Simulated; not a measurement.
# Ge2YAl2, PBE: a self-consistent calculation at fixed positions

Program: an electronic-structure code (development build), plane waves with its own PAW datasets. The cell is a crystal's, with a point defect. It was generated, and needn't be a real material.

## Input

Lengths are in Å, energies in eV and positions fractional. Keys for the starting density, mixing and convergence are left out.

```yaml
crystal:
  lattice:
    - [4.317394, 0.111243, -0.064999]
    - [-2.062357, 3.601895, 0.112328]
    - [-0.103551, 0.146848, 6.707688]
  atoms:
    - { symbol: Ge, position: [0.986789, 0.989667, 0.998389] }
    - { symbol: "Y", position: [0.333881, 0.68844, 0.264132] }
    - { symbol: Ge, position: [0.669536, 0.329584, 0.749811] }
    - { symbol: Al, position: [0.338761, 0.645858, 0.643613] }
    - { symbol: Al, position: [0.686404, 0.362619, 0.356311] }
kpoints:
  mp_grid: { grid: [5, 5, 3], shift: [0.0, 0.0, 0.5] }
magnetization:
  spin_polarized: false
scf:
  occupations: { method: fermi_dirac, width: 0.02 }
  lower_state_search: "off"
hamiltonian:
  pseudopotentials: { kind: paw }
  xc: pbe
basis:
  ecutwfc: 420
```

## Result

- Free energy: -13510.4246 eV per cell, -2702.0849 eV per atom (its zero depends on the PAW datasets)
- Energy extrapolated to zero smearing: -13510.4217 eV per cell
- Valence electrons: 45
- k-points at the start of the run: 38
- Spin: not polarised

Electrons near each atom are the smooth valence density's integral over a sphere (radii in Å: Ge 1.40, Y 1.40, Al 1.40). The spheres may overlap, only waves up to 11 Å⁻¹ are summed, and the values aren't ionic charges.

| Atom | Electrons |
|---|---|
| Ge 1 | 12.70 |
| Y 2 | 9.32 |
| Ge 3 | 12.92 |
| Al 4 | 2.19 |
| Al 5 | 2.36 |

Long-wave Fourier components of the smooth valence density, as its integral over the cell times exp(-iG·r), in electrons:

| h k l | d, Å | Re | Im |
|---|---|---|---|
| 0 0 1 | 6.700 | 9.20 | 3.66 |
| 1 0 0 | 3.802 | 1.24 | 4.74 |
| 0 1 0 | 3.651 | 1.92 | -2.71 |
| 1 -1 0 | 3.629 | 0.32 | -3.74 |
| 0 0 2 | 3.350 | -6.15 | 1.24 |
| 1 0 -1 | 3.314 | 23.8 | 3.23 |
| 1 0 1 | 3.300 | -2.15 | -0.69 |
| 0 1 1 | 3.268 | 24.2 | -2.38 |
| 1 -1 -1 | 3.259 | -1.37 | 1.45 |
| 0 1 -1 | 3.147 | -2.53 | 2.70 |
| 1 -1 1 | 3.127 | 22.3 | -2.04 |
| 0 1 2 | 2.526 | 13.9 | 4.25 |
| 1 -1 -2 | 2.525 | 16.2 | 4.50 |
| 1 0 -2 | 2.520 | 14.5 | -3.18 |

This state isn't known to be the ground state.
